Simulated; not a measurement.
# Ir3Zr3Ge3, r2SCAN: a self-consistent calculation at fixed positions

Program: an electronic-structure code (development build), plane waves with its own PAW datasets. The cell is a known structure type with other elements put in, at an estimated volume. It was generated, and needn't be a real material.

## Input

Lengths are in Å, energies in eV and positions fractional. Keys for the starting density, mixing and convergence are left out.

```yaml
crystal:
  lattice:
    - [3.424912, 5.932121, 0.0]
    - [-3.424912, 5.932121, 0.0]
    - [0.0, 0.0, 3.762904]
  atoms:
    - { symbol: Ir, position: [0.248, 0.752, 0.0] }
    - { symbol: Ir, position: [0.752, 0.0, 0.0] }
    - { symbol: Ir, position: [0.0, 0.248, 0.0] }
    - { symbol: Zr, position: [0.58, 0.42, 0.5] }
    - { symbol: Zr, position: [0.42, 0.0, 0.5] }
    - { symbol: Zr, position: [0.0, 0.58, 0.5] }
    - { symbol: Ge, position: [0.0, 0.0, 0.5] }
    - { symbol: Ge, position: [0.3333, 0.3334, 0.0] }
    - { symbol: Ge, position: [0.6667, 0.6666, 0.0] }
kpoints:
  mp_grid: { grid: [3, 3, 5], shift: [0.0, 0.0, 0.0] }
magnetization:
  spin_polarized: false
scf:
  occupations: { method: methfessel_paxton, width: 0.1221 }
  lower_state_search: "off"
hamiltonian:
  pseudopotentials: { kind: paw }
  xc: r2scan
basis:
  ecutwfc: 500
```

## Result

- Free energy: -61348.0422 eV per cell, -6816.4491 eV per atom (its zero depends on the PAW datasets)
- Energy extrapolated to zero smearing: -61348.0416 eV per cell
- Valence electrons: 129
- k-points at the start of the run: 12
- Spin: not polarised

Electrons near each atom are the smooth valence density's integral over a sphere (radii in Å: Ir 1.40, Zr 1.40, Ge 1.40). The spheres may overlap, only waves up to 11 Å⁻¹ are summed, and the values aren't ionic charges.

| Atom | Electrons |
|---|---|
| Ir 1 | 16.13 |
| Ir 2 | 16.13 |
| Ir 3 | 16.13 |
| Zr 4 | 9.97 |
| Zr 5 | 9.96 |
| Zr 6 | 9.97 |
| Ge 7 | 13.56 |
| Ge 8 | 13.44 |
| Ge 9 | 13.44 |

Long-wave Fourier components of the smooth valence density, as the integral over the cell of the density times exp(-iG·r), in electrons:

| h k l | d, Å | Re | Im |
|---|---|---|---|
| 0 1 0 | 5.932 | 7.71 | 0.00 |
| 1 1 0 | 5.932 | 7.72 | 0.00 |
| 1 0 0 | 5.932 | 7.72 | 0.00 |
| 0 0 1 | 3.763 | 24.7 | 0.00 |
| 1 2 0 | 3.425 | 12.0 | 10.0 |
| 1 -1 0 | 3.425 | 12.0 | 10.0 |
| 2 1 0 | 3.425 | 12.0 | -10.0 |
| 0 1 1 | 3.178 | -4.50 | 0.00 |
| 0 1 -1 | 3.178 | -4.50 | 0.00 |
| 1 1 1 | 3.178 | -4.49 | 0.00 |
| 1 1 -1 | 3.178 | -4.49 | 0.00 |
| 1 0 1 | 3.178 | -4.49 | 0.00 |
| 1 0 -1 | 3.178 | -4.49 | 0.00 |
| 0 2 0 | 2.966 | 1.98 | 0.00 |

This state isn't known to be the ground state.
